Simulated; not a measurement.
# As2ZnMnRb2, r2SCANh: a self-consistent calculation at fixed positions

Program: an electronic-structure code (development build), plane waves with its own PAW datasets. The cell is a crystal's, with a point defect. It was generated, and needn't be a real material.

## Input

Lengths are in Å, energies in eV and positions fractional. Keys for the starting density, mixing and convergence are left out.

```yaml
crystal:
  lattice:
    - [4.408025, 0.003269, 0.009232]
    - [0.003269, 4.324873, -0.033182]
    - [0.01692, -0.060814, 7.987463]
  atoms:
    - { symbol: As, position: [0.021372, 0.509556, 0.207493] }
    - { symbol: As, position: [0.474992, 0.97731, 0.781807] }
    - { symbol: Zn, position: [0.001928, 0.96416, 0.011743] }
    - { symbol: Mn, position: [0.549677, 0.522264, 0.978466] }
    - { symbol: Rb, position: [0.976573, 0.478533, 0.654453] }
    - { symbol: Rb, position: [0.482175, 0.950897, 0.405087] }
kpoints:
  mp_grid: { grid: [3, 3, 1], shift: [0, 0, 0] }
magnetization:
  spin_polarized: false
scf:
  occupations: { method: gaussian, width: 0.2682 }
hamiltonian:
  pseudopotentials: { kind: paw }
  xc: r2scanh
basis:
  ecutwfc: 500
```

## Result

The hybrid ran on the mesh above. Its free energy and density were then corrected to a 4×4×3 mesh, by adding the change that an r2SCAN run showed between the two meshes.

- Free energy: -23510.8068 eV per cell, -3918.4678 eV per atom (its zero depends on the PAW datasets)
- Valence electrons: 75
- k-points at the start of the run: 5
- Spin: not polarised

Electrons near each atom are the smooth valence density's integral over a sphere (radii in Å: As 1.40, Zn 1.40, Mn 1.40, Rb 1.40). The spheres may overlap, only waves up to 11 Å⁻¹ are summed, and the values aren't ionic charges.

| Atom | Electrons |
|---|---|
| As 1 | 14.03 |
| As 2 | 14.13 |
| Zn 3 | 11.04 |
| Mn 4 | 14.03 |
| Rb 5 | 7.54 |
| Rb 6 | 7.52 |

Long-wave Fourier components of the smooth valence density, as its integral over the cell times exp(-iG·r), in electrons:

| h k l | d, Å | Re | Im |
|---|---|---|---|
| 0 0 1 | 7.987 | 21.0 | 3.31 |
| 1 0 0 | 4.408 | -1.89 | 0.32 |
| 0 1 0 | 4.324 | -2.87 | 7.44 |
| 0 0 2 | 3.993 | -0.31 | 0.29 |
| 1 0 1 | 3.866 | -0.70 | -14.5 |
| 1 0 -1 | 3.852 | 1.71 | 20.0 |
| 0 1 -1 | 3.827 | -4.86 | -9.78 |
| 0 1 1 | 3.779 | -3.82 | 16.3 |
| 1 1 0 | 3.089 | -10.2 | -6.83 |
| 1 -1 0 | 3.085 | -10.4 | -2.43 |
| 1 0 2 | 2.966 | -3.42 | -15.1 |
| 0 1 -2 | 2.956 | 2.62 | -10.3 |
| 1 0 -2 | 2.953 | -3.51 | 25.3 |
| 0 1 2 | 2.912 | -1.43 | 14.2 |

This state isn't known to be the ground state.
